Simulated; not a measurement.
# Pb2Pd2O4, r2SCAN with spin-orbit coupling: a self-consistent calculation at fixed positions

Program: an electronic-structure code (development build), plane waves with its own PAW datasets. The cell matches entry 2002191 of the Crystallography Open Database, at 1.027 times its volume per atom.

## Input

Lengths are in Å, energies in eV and positions fractional. Keys for the starting density, mixing and convergence are left out.

```yaml
crystal:
  lattice:
    - [0.0, 0.0, 4.701242]
    - [4.771861, -2.755674, 2.350621]
    - [4.771861, 2.755674, -2.350621]
  atoms:
    - { symbol: Pb, position: [0.0247, 0.75, 0.25] }
    - { symbol: Pb, position: [0.9753, 0.25, 0.75] }
    - { symbol: Pd, position: [0.5, 0.0, 0.5], spin: 1, spin_axis: [0.79653, 0.45998, -0.39237] }
    - { symbol: Pd, position: [0.5, 0.5, 0.0], spin: 1, spin_axis: [0.79653, 0.45998, -0.39237] }
    - { symbol: O, position: [0.0, 0.354, 0.354] }
    - { symbol: O, position: [0.5, 0.146, 0.146] }
    - { symbol: O, position: [0.0, 0.646, 0.646] }
    - { symbol: O, position: [0.5, 0.854, 0.854] }
kpoints:
  mp_grid: { grid: [5, 4, 4], shift: [0.5, 0.5, 0.5] }
magnetization:
  noncollinear: true
  spin_orbit: true
scf:
  occupations: { method: fermi_dirac, width: 0.0181 }
hamiltonian:
  pseudopotentials: { kind: paw_fr }
  xc: r2scan
basis:
  ecutwfc: 500
```

## Result

- Free energy: -40002.6961 eV per cell, -5000.3370 eV per atom (its zero depends on the PAW datasets)
- Energy extrapolated to zero smearing: -40002.6961 eV per cell
- Valence electrons: 88
- k-points at the start of the run: 40
- Spin: spinor wavefunctions, with every site's spin moment under 0.01 μB

Electrons near each atom are the smooth valence density's integral over a sphere (radii in Å: Pb 1.40, Pd 1.40, O 0.95). The spheres may overlap, only waves up to 11 Å⁻¹ are summed, and the values aren't ionic charges.

| Atom | Electrons |
|---|---|
| Pb 1 | 11.97 |
| Pb 2 | 11.97 |
| Pd 3 | 17.41 |
| Pd 4 | 17.41 |
| O 5 | 5.65 |
| O 6 | 5.65 |
| O 7 | 5.65 |
| O 8 | 5.65 |

Long-wave Fourier components of the smooth valence density, as the integral over the cell of the density times exp(-iG·r), in electrons:

| h k l | d, Å | Re | Im |
|---|---|---|---|
| 0 1 1 | 4.772 | -14.4 | 0.00 |
| 1 0 -1 | 4.217 | -9.44 | 0.00 |
| 1 1 0 | 4.217 | -9.44 | 0.00 |
| 1 0 0 | 3.577 | -8.79 | 0.00 |
| 1 1 -1 | 3.577 | 8.79 | 0.00 |
| 1 0 -2 | 2.862 | -36.3 | 0.00 |
| 1 1 1 | 2.862 | 36.3 | 0.00 |
| 1 2 0 | 2.862 | -36.3 | 0.00 |
| 1 -1 -1 | 2.862 | 36.3 | 0.00 |
| 0 1 -1 | 2.756 | -18.6 | 0.00 |
| 1 2 1 | 2.635 | 16.9 | 0.00 |
| 1 -1 -2 | 2.635 | 16.9 | 0.00 |
| 0 0 2 | 2.386 | 3.54 | 0.00 |
| 0 2 0 | 2.386 | 3.54 | 0.00 |

This state isn't known to be the ground state.
